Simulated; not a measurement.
# Ru4Nd2, PBE: a self-consistent calculation at fixed positions

Program: an electronic-structure code (development build), plane waves with its own PAW datasets. The cell matches entry 1537792 of the Crystallography Open Database, at 0.994 times its volume per atom.

## Input

Lengths are in Å, energies in eV and positions fractional. Keys for the starting density, mixing and convergence are left out.

```yaml
crystal:
  lattice:
    - [0.0, 3.7992623, 3.7992623]
    - [3.7992623, 0.0, 3.7992623]
    - [3.7992623, 3.7992623, 0.0]
  atoms:
    - { symbol: Ru, position: [0.625, 0.625, 0.625] }
    - { symbol: Ru, position: [0.125, 0.625, 0.625] }
    - { symbol: Ru, position: [0.625, 0.625, 0.125] }
    - { symbol: Ru, position: [0.625, 0.125, 0.625] }
    - { symbol: Nd, position: [0.0, 0.0, 0.0] }
    - { symbol: Nd, position: [0.25, 0.25, 0.25] }
kpoints:
  mp_grid: { grid: [4, 4, 4], shift: [0.0, 0.0, 0.0] }
magnetization:
  spin_polarized: true
scf:
  occupations: { method: fermi_dirac, width: 0.0405 }
hamiltonian:
  pseudopotentials: { kind: paw }
  xc: pbe
basis:
  ecutwfc: 420
```

## Result

- Free energy: -38177.4505 eV per cell, -6362.9084 eV per atom (its zero depends on the PAW datasets)
- Energy extrapolated to zero smearing: -38177.4228 eV per cell
- Valence electrons: 92
- k-points at the start of the run: 36 (the crystal's symmetry wasn't imposed)
- Spin: collinear
- Total spin moment of the cell: about 5.0 μB

Electrons near each atom are the smooth valence density's integral over a sphere (radii in Å: Ru 1.40, Nd 1.40). The spheres may overlap, only waves up to 11 Å⁻¹ are summed, and the values aren't ionic charges. The spin moments are the program's own, from other spheres that don't overlap.

| Atom | Electrons | Spin moment, μB |
|---|---|---|
| Ru 1 | 15.22 | -0.37 |
| Ru 2 | 15.22 | -0.31 |
| Ru 3 | 15.22 | -0.37 |
| Ru 4 | 15.22 | -0.37 |
| Nd 5 | 11.70 | 3.09 |
| Nd 6 | 11.70 | 3.09 |

Long-wave Fourier components of the smooth valence density, as its integral over the cell times exp(-iG·r), in electrons:

| h k l | d, Å | Re | Im |
|---|---|---|---|
| 0 0 1 | 4.387 | -8.15 | 8.15 |
| 0 1 0 | 4.387 | -8.15 | 8.15 |
| 1 0 0 | 4.387 | -8.15 | 8.15 |
| 1 1 1 | 4.387 | -8.15 | -8.15 |
| 0 1 -1 | 2.687 | 11.1 | 0.00 |
| 1 0 -1 | 2.687 | 11.1 | 0.00 |
| 1 1 2 | 2.687 | 11.1 | 0.00 |
| 1 2 1 | 2.687 | 11.1 | 0.00 |
| 1 -1 0 | 2.687 | 11.1 | 0.00 |
| 2 1 1 | 2.687 | 11.1 | 0.00 |
| 0 1 2 | 2.291 | 14.3 | 14.3 |
| 0 2 1 | 2.291 | 14.3 | 14.3 |
| 1 0 2 | 2.291 | 14.3 | 14.3 |
| 1 1 -1 | 2.291 | 14.3 | -14.3 |

This state isn't known to be the ground state. An open f shell has many self-consistent states, and a run often ends in a higher one.
